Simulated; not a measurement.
# Th2Se2, a composed functional: a self-consistent calculation at fixed positions

Program: an electronic-structure code (development build), plane waves with its own PAW datasets. The cell is strained, with displaced atoms. It was generated, and needn't be a real material.

## Input

Lengths are in Å, energies in eV and positions fractional. Keys for the starting density, mixing and convergence are left out.

```yaml
crystal:
  lattice:
    - [-2.90282, 5.817045, 2.837461]
    - [2.902192, -0.010226, 2.857284]
    - [2.887107, 2.898236, 0.004859]
  atoms:
    - { symbol: Th, position: [0.001612, 0.008544, 0.988171] }
    - { symbol: Th, position: [0.516083, 0.524027, 0.976658] }
    - { symbol: Se, position: [0.26119, 0.739917, 0.47618] }
    - { symbol: Se, position: [0.745504, 0.250091, 0.508242] }
kpoints:
  mp_grid: { grid: [2, 3, 3], shift: [0, 0, 0] }
magnetization:
  spin_polarized: false
scf:
  occupations: { method: fermi_dirac }
hamiltonian:
  pseudopotentials: { kind: paw }
  xc:
    exchange: pbe
    correlation: pbe
    exx: { coeff: 0.421, omega: 0.146 }
basis:
  ecutwfc: 420
```

## Result

The hybrid ran on the mesh above. Its free energy and density were then corrected to a 3×5×5 mesh, by adding the change that a PBE run showed between the two meshes.

- Free energy: -37425.0340 eV per cell, -9356.2585 eV per atom (its zero depends on the PAW datasets)
- Valence electrons: 56
- k-points at the start of the run: 10
- Spin: not polarised

Electrons near each atom are the smooth valence density's integral over a sphere (radii in Å: Th 1.40, Se 1.40). The spheres may overlap, only waves up to 11 Å⁻¹ are summed, and the values aren't ionic charges.

| Atom | Electrons |
|---|---|
| Th 1 | 8.52 |
| Th 2 | 8.60 |
| Se 3 | 15.42 |
| Se 4 | 15.51 |

Long-wave Fourier components of the smooth valence density, as the integral over the cell of the density times exp(-iG·r), in electrons:

| h k l | d, Å | Re | Im |
|---|---|---|---|
| 1 0 0 | 6.655 | -1.40 | 0.88 |
| 1 0 1 | 3.492 | -1.27 | 0.06 |
| 0 1 1 | 3.487 | 3.12 | 0.39 |
| 0 1 0 | 3.456 | -0.74 | 0.47 |
| 1 -1 0 | 3.343 | -14.0 | 1.67 |
| 2 0 0 | 3.327 | -14.0 | -0.05 |
| 1 1 1 | 3.327 | -14.0 | -1.83 |
| 0 0 1 | 3.320 | -14.0 | -0.11 |
| 2 0 1 | 2.906 | 28.2 | 0.14 |
| 1 -1 -1 | 2.895 | 27.7 | -2.55 |
| 1 1 0 | 2.850 | 27.5 | -0.83 |
| 2 -1 0 | 2.669 | 2.62 | 0.06 |
| 2 1 1 | 2.639 | -0.63 | 0.56 |
| 1 0 -1 | 2.629 | 3.05 | 0.25 |

This state isn't known to be the ground state.
